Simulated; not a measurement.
# ZnF6Sn, r2SCAN: a self-consistent calculation at fixed positions

Program: an electronic-structure code (development build), plane waves with its own PAW datasets. The cell is a crystal's, with a point defect. It was generated, and needn't be a real material.

## Input

Lengths are in Å, energies in eV and positions fractional. Keys for the starting density, mixing and convergence are left out.

```yaml
crystal:
  lattice:
    - [5.196956, 0.148223, 0.002816]
    - [-2.470113, 4.435112, 0.057575]
    - [-2.553206, 1.489031, 4.738801]
  atoms:
    - { symbol: Zn, position: [0.503661, 0.503336, 0.50721] }
    - { symbol: F, position: [0.417882, 0.973653, 0.251715] }
    - { symbol: F, position: [0.020713, 0.189365, 0.2389] }
    - { symbol: F, position: [0.806323, 0.575518, 0.252531] }
    - { symbol: F, position: [0.584023, 0.02483, 0.75214] }
    - { symbol: F, position: [0.982026, 0.809416, 0.75605] }
    - { symbol: Sn, position: [0.176535, 0.41989, 0.752615] }
    - { symbol: F, position: [0.011705, 0.014055, 0.999893] }
kpoints:
  mp_grid: { grid: [4, 4, 4], shift: [0.0, 0.5, 0.0] }
magnetization:
  spin_polarized: false
scf:
  occupations: { method: gaussian, width: 0.1146 }
  lower_state_search: "off"
hamiltonian:
  pseudopotentials: { kind: paw }
  xc: r2scan
basis:
  ecutwfc: 500
```

## Result

- Free energy: -14212.5091 eV per cell, -1776.5636 eV per atom (its zero depends on the PAW datasets)
- Energy extrapolated to zero smearing: -14212.4622 eV per cell
- Valence electrons: 68
- k-points at the start of the run: 32
- Spin: not polarised

Electrons near each atom are the smooth valence density's integral over a sphere (radii in Å: Zn 1.40, F 0.96, Sn 1.40). The spheres may overlap, only waves up to 11 Å⁻¹ are summed, and the values aren't ionic charges.

| Atom | Electrons |
|---|---|
| Zn 1 | 10.80 |
| F 2 | 6.55 |
| F 3 | 6.51 |
| F 4 | 6.59 |
| F 5 | 6.58 |
| F 6 | 6.57 |
| Sn 7 | 12.04 |
| F 8 | 6.62 |

Long-wave Fourier components of the smooth valence density, as the integral over the cell of the density times exp(-iG·r), in electrons:

| h k l | d, Å | Re | Im |
|---|---|---|---|
| 0 0 1 | 4.719 | -2.96 | 4.58 |
| 1 0 0 | 4.402 | 4.60 | -3.48 |
| 0 1 0 | 4.259 | -0.92 | -2.19 |
| 1 -1 -1 | 4.208 | 6.45 | 0.37 |
| 0 1 1 | 3.844 | 13.4 | -4.39 |
| 1 0 -1 | 3.841 | 9.04 | -2.33 |
| 1 -1 0 | 3.710 | 10.5 | 3.39 |
| 1 0 1 | 2.826 | 19.2 | 0.59 |
| 1 -1 -2 | 2.773 | 15.8 | -1.11 |
| 0 1 -1 | 2.748 | 15.2 | 1.42 |
| 1 1 0 | 2.665 | -2.31 | -0.29 |
| 2 -1 -1 | 2.595 | 1.00 | -1.29 |
| 1 -2 -1 | 2.537 | -3.59 | 2.18 |
| 0 1 2 | 2.425 | -6.30 | 1.29 |

This state isn't known to be the ground state.
